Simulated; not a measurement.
# NiO2H2, PBE with spin-orbit coupling: a self-consistent calculation at fixed positions

Program: an electronic-structure code (development build), plane waves with its own PAW datasets. The cell matches entry 1548811 of the Crystallography Open Database, at 0.992 times its volume per atom.

## Input

Lengths are in Å, energies in eV and positions fractional. Keys for the starting density, mixing and convergence are left out.

```yaml
crystal:
  lattice:
    - [3.118581, 0.0, 0.0]
    - [-1.559291, 2.700772, 0.0]
    - [0.0, 0.0, 4.593893]
  atoms:
    - { symbol: Ni, position: [0.0, 0.0, 0.0], spin: 2, spin_axis: [1.0, 0.0, 0.0] }
    - { symbol: O, position: [0.3333, 0.6667, 0.2153] }
    - { symbol: O, position: [0.6667, 0.3333, 0.7847] }
    - { symbol: H, position: [0.3333, 0.6667, 0.4537] }
    - { symbol: H, position: [0.6667, 0.3333, 0.5463] }
kpoints:
  mp_grid: { grid: [7, 7, 4], shift: [0.0, 0.0, 0.0] }
magnetization:
  noncollinear: true
  spin_orbit: true
scf:
  occupations: { method: fermi_dirac }
hamiltonian:
  pseudopotentials: { kind: paw_fr }
  xc: pbe
basis:
  ecutwfc: 420
```

## Result

- Free energy: -7005.3141 eV per cell, -1401.0628 eV per atom (its zero depends on the PAW datasets)
- Energy extrapolated to zero smearing: -7005.3136 eV per cell
- Valence electrons: 32
- k-points at the start of the run: 99
- Spin: spinor wavefunctions
- Total spin moment of the cell: about (2.0, 0.0, 0.0) μB

Electrons near each atom are the smooth valence density's integral over a sphere (radii in Å: Ni 1.38, O 0.95, H 0.66). The spheres may overlap, only waves up to 11 Å⁻¹ are summed, and the values aren't ionic charges. The spin moments are the program's own, under a smooth weight round each atom that overlaps its neighbours', so an atom can show some of a neighbour's spin and they needn't add up to the total.

| Atom | Electrons | Spin moment (x, y, z), μB |
|---|---|---|
| Ni 1 | 17.76 | 1.58, 0.00, 0.00 |
| O 2 | 5.76 | 0.29, 0.00, 0.00 |
| O 3 | 5.76 | 0.29, 0.00, 0.00 |
| H 4 | 0.79 | 0.11, 0.00, 0.00 |
| H 5 | 0.79 | 0.11, 0.00, 0.00 |

Long-wave Fourier components of the smooth valence density, as its integral over the cell times exp(-iG·r), in electrons:

| h k l | d, Å | Re | Im |
|---|---|---|---|
| 0 0 1 | 4.594 | 16.6 | 0.00 |
| 0 1 0 | 2.701 | 8.23 | 0.00 |
| 1 -1 0 | 2.701 | 8.22 | 0.00 |
| 1 0 0 | 2.701 | 8.23 | 0.00 |
| 0 1 1 | 2.328 | 17.6 | 0.00 |
| 0 1 -1 | 2.328 | 5.00 | 0.00 |
| 1 -1 1 | 2.328 | 17.6 | 0.00 |
| 1 -1 -1 | 2.328 | 5.01 | 0.00 |
| 1 0 1 | 2.328 | 5.00 | 0.00 |
| 1 0 -1 | 2.328 | 17.6 | 0.00 |
| 0 0 2 | 2.297 | 5.64 | 0.00 |
| 0 1 2 | 1.750 | 12.8 | 0.00 |
| 0 1 -2 | 1.750 | 9.85 | 0.00 |
| 1 -1 2 | 1.750 | 12.8 | 0.00 |

This state isn't known to be the ground state.
